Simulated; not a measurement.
# B8Os11IrLu4, a composed functional: a self-consistent calculation at fixed positions

Program: an electronic-structure code (development build), plane waves with its own PAW datasets. The cell is a crystal's, with a point defect. It was generated, and needn't be a real material.

## Input

Lengths are in Å, energies in eV and positions fractional. Keys for the starting density, mixing and convergence are left out.

```yaml
crystal:
  lattice:
    - [5.693268, -0.082369, -6.232659]
    - [-2.831804, 4.741934, 0.076701]
    - [5.488064, -0.001857, 6.049992]
  atoms:
    - { symbol: B, position: [0.164894, 0.670876, 0.164812] }
    - { symbol: B, position: [0.669466, 0.67179, 0.669402] }
    - { symbol: B, position: [0.418323, 0.667142, 0.915432] }
    - { symbol: B, position: [0.920907, 0.663223, 0.416626] }
    - { symbol: B, position: [0.332976, 0.336452, 0.338135] }
    - { symbol: B, position: [0.083764, 0.329547, 0.57825] }
    - { symbol: B, position: [0.834407, 0.336799, 0.837089] }
    - { symbol: B, position: [0.58224, 0.323115, 0.08015] }
    - { symbol: Os, position: [0.124604, 0.991464, 0.373689] }
    - { symbol: Os, position: [0.623322, 0.003296, 0.87374] }
    - { symbol: Os, position: [0.373307, 0.990578, 0.122181] }
    - { symbol: Os, position: [0.877999, 0.998419, 0.629498] }
    - { symbol: Os, position: [0.129019, 0.503582, 0.372696] }
    - { symbol: Os, position: [0.627144, 0.509115, 0.878777] }
    - { symbol: Ir, position: [0.375098, 0.507542, 0.130912] }
    - { symbol: Os, position: [0.87194, 0.502709, 0.625862] }
    - { symbol: Os, position: [0.369647, 0.50587, 0.622119] }
    - { symbol: Os, position: [0.125091, 0.503935, 0.874637] }
    - { symbol: Os, position: [0.875619, 0.492926, 0.130086] }
    - { symbol: Os, position: [0.62724, 0.503652, 0.383317] }
    - { symbol: Lu, position: [0.997555, 0.001968, 0.99963] }
    - { symbol: Lu, position: [0.495984, 0.994128, 0.50016] }
    - { symbol: Lu, position: [0.250156, 0.005434, 0.753556] }
    - { symbol: Lu, position: [0.748234, 0.998955, 0.251572] }
kpoints:
  mp_grid: { grid: [3, 4, 3], shift: [0.0, 0.0, 0.5] }
magnetization:
  spin_polarized: false
scf:
  occupations: { method: fermi_dirac }
  lower_state_search: "off"
hamiltonian:
  pseudopotentials: { kind: paw }
  xc: { exchange: slater, correlation: lyp }
basis:
  ecutwfc: 420
```

## Result

- Free energy: -191509.3682 eV per cell, -7979.5570 eV per atom (its zero depends on the PAW datasets)
- Energy extrapolated to zero smearing: -191509.1460 eV per cell
- Valence electrons: 317
- k-points at the start of the run: 19
- Spin: not polarised

Electrons near each atom are the smooth valence density's integral over a sphere (radii in Å: B 1.15, Os 1.40, Ir 1.40, Lu 1.40). The spheres may overlap, only waves up to 11 Å⁻¹ are summed, and the values aren't ionic charges.

| Atom | Electrons |
|---|---|
| B 1 | 3.33 |
| B 2 | 3.30 |
| B 3 | 3.25 |
| B 4 | 3.30 |
| B 5 | 3.24 |
| B 6 | 3.21 |
| B 7 | 3.22 |
| B 8 | 3.18 |
| Os 9 | 15.23 |
| Os 10 | 15.23 |
| Os 11 | 15.19 |
| Os 12 | 15.18 |
| Os 13 | 15.18 |
| Os 14 | 15.11 |
| Ir 15 | 16.23 |
| Os 16 | 15.13 |
| Os 17 | 15.18 |
| Os 18 | 15.15 |
| Os 19 | 15.19 |
| Os 20 | 15.12 |
| Lu 21 | 22.95 |
| Lu 22 | 22.96 |
| Lu 23 | 22.94 |
| Lu 24 | 22.94 |

Long-wave Fourier components of the smooth valence density, as its integral over the cell times exp(-iG·r), in electrons:

| h k l | d, Å | Re | Im |
|---|---|---|---|
| 1 0 0 | 7.621 | -0.45 | -1.50 |
| 0 0 1 | 7.462 | 0.45 | -0.79 |
| 1 0 -1 | 6.138 | 1.26 | -0.67 |
| 1 -1 0 | 5.086 | -0.78 | 2.43 |
| 0 1 -1 | 4.983 | -0.07 | -3.08 |
| 1 -1 1 | 4.840 | 26.1 | 2.76 |
| 1 0 1 | 4.777 | 24.1 | 0.66 |
| 0 1 0 | 4.720 | 24.4 | 3.60 |
| 2 -1 0 | 3.867 | 2.39 | -0.86 |
| 2 0 0 | 3.810 | -1.70 | 2.04 |
| 2 0 -1 | 3.792 | 0.19 | 0.04 |
| 1 -1 -1 | 3.765 | -1.93 | -0.50 |
| 0 1 -2 | 3.738 | -0.47 | -1.19 |
| 1 0 -2 | 3.733 | -1.67 | -0.19 |

This state isn't known to be the ground state.
